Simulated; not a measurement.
# Tm2Ru4Ge4, PBE: a self-consistent calculation at fixed positions

Program: an electronic-structure code (development build), plane waves with its own PAW datasets. The cell is strained, with displaced atoms. It was generated, and needn't be a real material.

## Input

Lengths are in Å, energies in eV and positions fractional. Keys for the starting density, mixing and convergence are left out.

```yaml
crystal:
  lattice:
    - [-2.046919, 2.085588, 4.791428]
    - [4.250393, -0.009544, 0.071242]
    - [2.02783, 6.167451, -4.761308]
  atoms:
    - { symbol: Tm, position: [0.98754, 0.975703, 0.98543] }
    - { symbol: Tm, position: [0.516133, 0.033965, 0.486371] }
    - { symbol: Ru, position: [0.14182, 0.228208, 0.611663] }
    - { symbol: Ru, position: [0.65365, 0.274929, 0.108055] }
    - { symbol: Ru, position: [0.346166, 0.736275, 0.875317] }
    - { symbol: Ru, position: [0.905691, 0.747893, 0.362187] }
    - { symbol: Ge, position: [0.061364, 0.385149, 0.279348] }
    - { symbol: Ge, position: [0.567678, 0.403831, 0.792882] }
    - { symbol: Ge, position: [0.437644, 0.643295, 0.197252] }
    - { symbol: Ge, position: [0.912575, 0.622136, 0.67949] }
kpoints:
  mp_grid: { grid: [4, 5, 3], shift: [0.5, 0.5, 0.0] }
magnetization:
  spin_polarized: false
scf:
  occupations: { method: fermi_dirac }
  lower_state_search: "off"
hamiltonian:
  pseudopotentials: { kind: paw }
  xc: pbe
basis:
  ecutwfc: 420
```

## Result

- Free energy: -66520.7806 eV per cell, -6652.0781 eV per atom (its zero depends on the PAW datasets)
- Energy extrapolated to zero smearing: -66520.3171 eV per cell
- Valence electrons: 166
- k-points at the start of the run: 30
- Spin: not polarised

Electrons near each atom are the smooth valence density's integral over a sphere (radii in Å: Tm 1.40, Ru 1.40, Ge 1.40). The spheres may overlap, only waves up to 11 Å⁻¹ are summed, and the values aren't ionic charges.

| Atom | Electrons |
|---|---|
| Tm 1 | 20.95 |
| Tm 2 | 20.92 |
| Ru 3 | 15.30 |
| Ru 4 | 15.45 |
| Ru 5 | 15.29 |
| Ru 6 | 15.42 |
| Ge 7 | 13.88 |
| Ge 8 | 13.68 |
| Ge 9 | 13.50 |
| Ge 10 | 13.61 |

Long-wave Fourier components of the smooth valence density, as its integral over the cell times exp(-iG·r), in electrons:

| h k l | d, Å | Re | Im |
|---|---|---|---|
| 0 0 1 | 7.566 | 0.84 | -1.24 |
| 1 0 0 | 5.087 | 3.67 | 2.72 |
| 1 0 -1 | 4.817 | -6.27 | 3.17 |
| 0 1 0 | 3.937 | 1.72 | 1.89 |
| 1 -1 -1 | 3.839 | -1.36 | -3.52 |
| 1 0 1 | 3.803 | 8.01 | -0.45 |
| 0 0 2 | 3.783 | 2.54 | 0.90 |
| 0 1 1 | 3.724 | -2.30 | 6.54 |
| 1 -1 0 | 3.695 | 0.00 | -7.24 |
| 1 0 -2 | 3.482 | -4.37 | 2.27 |
| 0 1 -1 | 3.300 | -2.94 | 5.41 |
| 1 -1 -2 | 3.205 | -2.24 | -2.38 |
| 1 -1 1 | 2.967 | 30.6 | 12.0 |
| 0 1 2 | 2.953 | 30.3 | 1.46 |

This state isn't known to be the ground state.
